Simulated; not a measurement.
# Cl8Co2, LDA +U: a self-consistent calculation at fixed positions

Program: an electronic-structure code (development build), plane waves with its own PAW datasets. The cell is a known structure type with other elements put in, at an estimated volume. It was generated, and needn't be a real material.

## Input

Lengths are in Å, energies in eV and positions fractional. Keys for the starting density, mixing and convergence are left out.

```yaml
crystal:
  lattice:
    - [0.0, 5.8082194, 3.66345281]
    - [0.0, -5.8082194, 3.66345281]
    - [5.87045079, 0.0, -3.66345281]
  atoms:
    - { symbol: Cl, position: [0.289, 0.025, 0.314] }
    - { symbol: Cl, position: [0.711, 0.975, 0.686] }
    - { symbol: Cl, position: [0.725, 0.961, 0.186] }
    - { symbol: Cl, position: [0.775, 0.539, 0.814] }
    - { symbol: Cl, position: [0.788, 0.506, 0.316] }
    - { symbol: Cl, position: [0.19, 0.472, 0.684] }
    - { symbol: Cl, position: [0.222, 0.44, 0.184] }
    - { symbol: Cl, position: [0.256, 0.038, 0.816] }
    - { symbol: Co, position: [0.995, 0.995, 0.0], spin: 0.36 }
    - { symbol: Co, position: [0.745, 0.245, 0.5], spin: 0.36 }
kpoints:
  mp_grid: { grid: [4, 4, 3], shift: [0.5, 0.5, 0.0] }
magnetization:
  spin_polarized: true
scf:
  occupations: { method: fermi_dirac }
hamiltonian:
  pseudopotentials: { kind: paw }
  xc: lda
  hubbard:
    projectors: all-electron-ortho-atomic
    sites: [{ species: Co, l: d, u_eff: 5.39 }]
    double_counting: amf
basis:
  ecutwfc: 420
```

## Result

- Free energy: -18482.2920 eV per cell, -1848.2292 eV per atom (its zero depends on the PAW datasets)
- Energy extrapolated to zero smearing: -18482.1240 eV per cell
- Valence electrons: 90
- k-points at the start of the run: 16
- Spin: collinear
- Total spin moment of the cell: about -1.6 μB

Electrons near each atom are the smooth valence density's integral over a sphere (radii in Å: Cl 1.28, Co 1.39). The spheres may overlap, only waves up to 11 Å⁻¹ are summed, and the values aren't ionic charges. The spin moments are the program's own, from other spheres that don't overlap.

| Atom | Electrons | Spin moment, μB |
|---|---|---|
| Cl 1 | 6.09 | -0.14 |
| Cl 2 | 6.09 | -0.14 |
| Cl 3 | 6.09 | -0.14 |
| Cl 4 | 6.09 | -0.14 |
| Cl 5 | 5.92 | -0.43 |
| Cl 6 | 5.92 | -0.43 |
| Cl 7 | 5.92 | -0.43 |
| Cl 8 | 5.92 | -0.43 |
| Co 9 | 16.09 | 0.58 |
| Co 10 | 16.09 | 0.58 |

Long-wave Fourier components of the smooth valence density, as its integral over the cell times exp(-iG·r), in electrons:

| h k l | d, Å | Re | Im |
|---|---|---|---|
| 0 1 0 | 5.481 | 15.7 | -16.1 |
| 0 1 -1 | 5.481 | 16.1 | 15.7 |
| 1 0 0 | 5.481 | 16.1 | 15.7 |
| 1 0 -1 | 5.481 | 15.7 | -16.1 |
| 1 -1 1 | 4.129 | 30.0 | 0.00 |
| 1 -1 -1 | 4.129 | 30.0 | 0.00 |
| 0 1 1 | 3.309 | 11.8 | 13.0 |
| 0 1 -2 | 3.309 | 13.0 | -11.8 |
| 1 0 1 | 3.309 | 13.0 | -11.8 |
| 1 0 -2 | 3.309 | 11.8 | 13.0 |
| 1 -2 0 | 3.287 | 13.2 | -12.6 |
| 1 -2 1 | 3.287 | 12.6 | 13.2 |
| 2 -1 0 | 3.287 | 12.6 | -13.2 |
| 2 -1 -1 | 3.287 | 13.2 | 12.6 |

This state isn't known to be the ground state.
